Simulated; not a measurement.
# S2SnFe2, PBE: a self-consistent calculation at fixed positions

Program: an electronic-structure code (development build), plane waves with its own PAW datasets. The cell is a known structure type with other elements put in, then strained and with its atoms displaced. It was generated, and needn't be a real material.

## Input

Lengths are in Å, energies in eV and positions fractional. Keys for the starting density, mixing and convergence are left out.

```yaml
crystal:
  lattice:
    - [-0.010098, 3.625249, -0.000603]
    - [3.622595, -0.010098, 0.018356]
    - [1.774463, 1.80862, -6.251997]
  atoms:
    - { symbol: S, position: [0.404922, 0.263522, 0.290735] }
    - { symbol: S, position: [0.586974, 0.626551, 0.711313] }
    - { symbol: Sn, position: [0.03089, 0.018793, 0.016704] }
    - { symbol: Fe, position: [0.766806, 0.286927, 0.473902] }
    - { symbol: Fe, position: [0.221448, 0.739048, 0.502794] }
kpoints:
  mp_grid: { grid: [5, 5, 3], shift: [0.0, 0.0, 0.5] }
magnetization:
  spin_polarized: false
scf:
  occupations: { method: fermi_dirac }
  lower_state_search: "off"
hamiltonian:
  pseudopotentials: { kind: paw }
  xc: pbe
basis:
  ecutwfc: 420
```

## Result

- Free energy: -16789.4950 eV per cell, -3357.8990 eV per atom (its zero depends on the PAW datasets)
- Energy extrapolated to zero smearing: -16789.4205 eV per cell
- Valence electrons: 58
- k-points at the start of the run: 38
- Spin: not polarised

Electrons near each atom are the smooth valence density's integral over a sphere (radii in Å: S 1.32, Sn 1.40, Fe 1.40). The spheres may overlap, only waves up to 11 Å⁻¹ are summed, and the values aren't ionic charges.

| Atom | Electrons |
|---|---|
| S 1 | 5.88 |
| S 2 | 5.59 |
| Sn 3 | 12.02 |
| Fe 4 | 16.37 |
| Fe 5 | 16.45 |

Long-wave Fourier components of the smooth valence density, as its integral over the cell times exp(-iG·r), in electrons:

| h k l | d, Å | Re | Im |
|---|---|---|---|
| 0 0 1 | 6.261 | -19.7 | -3.38 |
| 0 1 0 | 3.489 | 2.78 | -1.65 |
| 1 0 1 | 3.482 | 5.36 | -2.85 |
| 1 0 0 | 3.482 | 6.96 | -1.75 |
| 0 1 1 | 3.470 | 5.59 | -3.66 |
| 0 0 2 | 3.130 | 26.2 | 1.72 |
| 0 1 -1 | 2.750 | 16.6 | 0.57 |
| 1 0 2 | 2.737 | 10.3 | -3.04 |
| 1 0 -1 | 2.737 | 5.58 | -0.38 |
| 0 1 2 | 2.722 | 10.9 | -1.21 |
| 1 -1 0 | 2.570 | -10.6 | -4.07 |
| 1 1 1 | 2.555 | -10.4 | -2.01 |
| 1 -1 1 | 2.383 | 23.4 | 3.37 |
| 1 1 0 | 2.372 | 24.4 | -2.98 |

This state isn't known to be the ground state.
